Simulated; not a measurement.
# SrAs4Rh6, r2SCAN with spin-orbit coupling: a self-consistent calculation at fixed positions

Program: an electronic-structure code (development build), plane waves with its own PAW datasets. The cell is strained, with displaced atoms. It was generated, and needn't be a real material.

## Input

Lengths are in Å, energies in eV and positions fractional. Keys for the starting density, mixing and convergence are left out.

```yaml
crystal:
  lattice:
    - [7.232622, -0.170468, -0.117347]
    - [-3.763941, 6.3874, 0.287117]
    - [-0.062187, 0.13979, 3.819475]
  atoms:
    - { symbol: Sr, position: [0.000508, 0.000725, 0.921821] }
    - { symbol: As, position: [0.816888, 0.184691, 0.499507] }
    - { symbol: As, position: [0.342923, 0.193511, 0.47183] }
    - { symbol: As, position: [0.797329, 0.602417, 0.435819] }
    - { symbol: Rh, position: [0.553556, 0.447561, 0.045429] }
    - { symbol: Rh, position: [0.918861, 0.461432, 0.934392] }
    - { symbol: Rh, position: [0.523444, 0.06658, 0.086433] }
    - { symbol: As, position: [0.330896, 0.655412, 0.994294] }
    - { symbol: Rh, position: [0.195882, 0.799627, 0.470769] }
    - { symbol: Rh, position: [0.58466, 0.78127, 0.495216] }
    - { symbol: Rh, position: [0.220342, 0.424024, 0.528542] }
kpoints:
  mp_grid: { grid: [3, 3, 5], shift: [0.0, 0.0, 0.0] }
magnetization:
  noncollinear: true
  spin_orbit: true
scf:
  occupations: { method: fermi_dirac }
hamiltonian:
  pseudopotentials: { kind: paw_fr }
  xc: r2scan
basis:
  ecutwfc: 500
```

## Result

- Free energy: -61452.2107 eV per cell, -5586.5646 eV per atom (its zero depends on the PAW datasets)
- Energy extrapolated to zero smearing: -61452.1356 eV per cell
- Valence electrons: 172
- k-points at the start of the run: 23
- Spin: spinor wavefunctions, with every site's spin moment under 0.01 μB

Electrons near each atom are the smooth valence density's integral over a sphere (radii in Å: Sr 1.40, As 1.40, Rh 1.40). The spheres may overlap, only waves up to 11 Å⁻¹ are summed, and the values aren't ionic charges.

| Atom | Electrons |
|---|---|
| Sr 1 | 8.28 |
| As 2 | 14.40 |
| As 3 | 14.64 |
| As 4 | 14.75 |
| Rh 5 | 16.74 |
| Rh 6 | 16.46 |
| Rh 7 | 16.40 |
| As 8 | 14.65 |
| Rh 9 | 16.48 |
| Rh 10 | 16.54 |
| Rh 11 | 16.71 |

Long-wave Fourier components of the smooth valence density, as its integral over the cell times exp(-iG·r), in electrons:

| h k l | d, Å | Re | Im |
|---|---|---|---|
| 1 -1 0 | 6.389 | -14.6 | 0.62 |
| 0 1 0 | 6.285 | -21.2 | 1.85 |
| 1 0 0 | 6.144 | -17.7 | -4.68 |
| 0 0 1 | 3.811 | -19.7 | -8.82 |
| 1 -2 0 | 3.698 | -2.77 | 3.51 |
| 2 -1 0 | 3.612 | -4.42 | -3.26 |
| 1 1 0 | 3.555 | -2.49 | -4.24 |
| 1 -1 -1 | 3.367 | -0.55 | -8.79 |
| 0 1 1 | 3.367 | -7.59 | -9.26 |
| 1 0 1 | 3.252 | -6.29 | 21.6 |
| 1 0 -1 | 3.225 | -11.6 | -8.35 |
| 2 -2 0 | 3.195 | -6.68 | -10.6 |
| 1 -1 1 | 3.186 | -22.4 | -7.08 |
| 0 1 -1 | 3.160 | -10.1 | 0.10 |

This state isn't known to be the ground state.
